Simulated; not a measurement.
# Au3Fe3Y3, PBE: a self-consistent calculation at fixed positions

Program: an electronic-structure code (development build), plane waves with its own PAW datasets. The cell is a known structure type with other elements put in, then strained and with its atoms displaced. It was generated, and needn't be a real material.

## Input

Lengths are in Å, energies in eV and positions fractional. Keys for the starting density, mixing and convergence are left out.

```yaml
crystal:
  lattice:
    - [3.674553, 6.289445, 0.060301]
    - [-3.62493, 6.260795, 0.075688]
    - [-0.007449, 0.03801, 3.56188]
  atoms:
    - { symbol: Au, position: [0.0084, 0.986948, 0.499947] }
    - { symbol: Fe, position: [0.232996, 0.754371, 0.994592] }
    - { symbol: Fe, position: [0.750082, 0.008635, 0.013428] }
    - { symbol: Fe, position: [0.01804, 0.234058, 0.991674] }
    - { symbol: Au, position: [0.327256, 0.332853, 0.002239] }
    - { symbol: Au, position: [0.659308, 0.655845, 0.010573] }
    - { symbol: "Y", position: [0.58664, 0.408482, 0.470428] }
    - { symbol: "Y", position: [0.392411, 0.009162, 0.528381] }
    - { symbol: "Y", position: [0.997382, 0.603236, 0.517124] }
kpoints:
  mp_grid: { grid: [3, 3, 5], shift: [0.5, 0.5, 0.5] }
magnetization:
  spin_polarized: false
scf:
  occupations: { method: fermi_dirac }
  lower_state_search: "off"
hamiltonian:
  pseudopotentials: { kind: paw }
  xc: pbe
basis:
  ecutwfc: 420
```

## Result

- Free energy: -64435.1780 eV per cell, -7159.4642 eV per atom (its zero depends on the PAW datasets)
- Energy extrapolated to zero smearing: -64434.9139 eV per cell
- Valence electrons: 138
- k-points at the start of the run: 23
- Spin: not polarised

Electrons near each atom are the smooth valence density's integral over a sphere (radii in Å: Au 1.40, Fe 1.40, Y 1.40). The spheres may overlap, only waves up to 11 Å⁻¹ are summed, and the values aren't ionic charges.

| Atom | Electrons |
|---|---|
| Au 1 | 18.25 |
| Fe 2 | 15.73 |
| Fe 3 | 15.56 |
| Fe 4 | 15.60 |
| Au 5 | 18.16 |
| Au 6 | 18.08 |
| Y 7 | 9.07 |
| Y 8 | 9.06 |
| Y 9 | 9.04 |

Long-wave Fourier components of the smooth valence density, as its integral over the cell times exp(-iG·r), in electrons:

| h k l | d, Å | Re | Im |
|---|---|---|---|
| 1 0 0 | 6.331 | 10.3 | -4.03 |
| 0 1 0 | 6.288 | 9.84 | 0.04 |
| 1 1 0 | 6.274 | 10.8 | 0.79 |
| 1 -1 0 | 3.650 | 22.9 | 7.56 |
| 2 1 0 | 3.642 | 19.3 | -8.27 |
| 1 2 0 | 3.617 | 19.3 | 15.4 |
| 0 0 1 | 3.561 | 32.3 | -0.42 |
| 2 0 0 | 3.166 | -2.34 | -6.81 |
| 0 2 0 | 3.144 | -1.09 | -2.70 |
| 2 2 0 | 3.137 | -4.23 | 2.38 |
| 1 1 1 | 3.126 | -6.59 | -2.14 |
| 0 1 1 | 3.118 | -8.35 | -1.11 |
| 1 0 1 | 3.113 | -4.86 | 1.17 |
| 1 0 -1 | 3.095 | -11.0 | -2.55 |

This state isn't known to be the ground state.
